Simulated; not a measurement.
# Li2PbSiS4, Hartree-Fock: a self-consistent calculation at fixed positions

Program: an electronic-structure code (development build), plane waves with its own PAW datasets. The cell matches entry 2022291 of the Crystallography Open Database, at 0.988 times its volume per atom.

## Input

Lengths are in Å, energies in eV and positions fractional. Keys for the starting density, mixing and convergence are left out.

```yaml
crystal:
  lattice:
    - [-3.218119, 3.218119, 3.851354]
    - [3.218119, -3.218119, 3.851354]
    - [3.218119, 3.218119, -3.851354]
  atoms:
    - { symbol: Li, position: [0.75, 0.25, 0.5] }
    - { symbol: Li, position: [0.25, 0.75, 0.5] }
    - { symbol: Pb, position: [0.5, 0.5, 0.0] }
    - { symbol: Si, position: [0.0, 0.0, 0.0] }
    - { symbol: S, position: [0.34781, 0.34781, 0.38182] }
    - { symbol: S, position: [0.65219, 0.03401, 0.0] }
    - { symbol: S, position: [0.96599, 0.96599, 0.61818] }
    - { symbol: S, position: [0.03401, 0.65219, 0.0] }
kpoints:
  mp_grid: { grid: [2, 2, 2], shift: [0, 0, 0] }
magnetization:
  spin_polarized: false
scf:
  occupations: { method: fermi_dirac, width: 0.0111 }
hamiltonian:
  pseudopotentials: { kind: paw }
  xc: hf
total_charge: -1
basis:
  ecutwfc: 420
```

## Result

The hybrid ran on the mesh above. Its free energy and density were then corrected to a 4×4×4 mesh, by adding the change that a PBE run showed between the two meshes.

- Free energy: -16352.1586 eV per cell, -2044.0198 eV per atom (its zero depends on the PAW datasets)
- Valence electrons: 49
- k-points at the start of the run: 4
- Spin: not polarised

Electrons near each atom are the smooth valence density's integral over a sphere (radii in Å: Li 1.40, Pb 1.40, Si 1.40, S 1.32). The spheres may overlap, only waves up to 11 Å⁻¹ are summed, and the values aren't ionic charges.

| Atom | Electrons |
|---|---|
| Li 1 | 2.87 |
| Li 2 | 2.87 |
| Pb 3 | 11.89 |
| Si 4 | 4.19 |
| S 5 | 5.59 |
| S 6 | 5.59 |
| S 7 | 5.59 |
| S 8 | 5.59 |

Long-wave Fourier components of the smooth valence density, as its integral over the cell times exp(-iG·r), in electrons:

| h k l | d, Å | Re | Im |
|---|---|---|---|
| 0 1 0 | 4.939 | -4.76 | 0.00 |
| 0 1 -1 | 4.939 | -4.76 | 0.00 |
| 1 0 0 | 4.939 | -4.76 | 0.00 |
| 1 0 -1 | 4.939 | -4.76 | 0.00 |
| 0 0 1 | 4.551 | 10.2 | 0.00 |
| 1 -1 0 | 4.551 | 10.2 | 0.00 |
| 1 1 -1 | 3.851 | 0.84 | 0.00 |
| 1 -1 -1 | 3.218 | 4.06 | 0.00 |
| 1 -1 1 | 3.218 | 4.06 | 0.00 |
| 0 2 -1 | 2.940 | 11.4 | -8.39 |
| 1 1 0 | 2.940 | 11.4 | 8.39 |
| 1 1 -2 | 2.940 | 11.4 | 8.39 |
| 2 0 -1 | 2.940 | 11.4 | -8.39 |
| 0 1 1 | 2.696 | -7.31 | 4.75 |

This state isn't known to be the ground state.
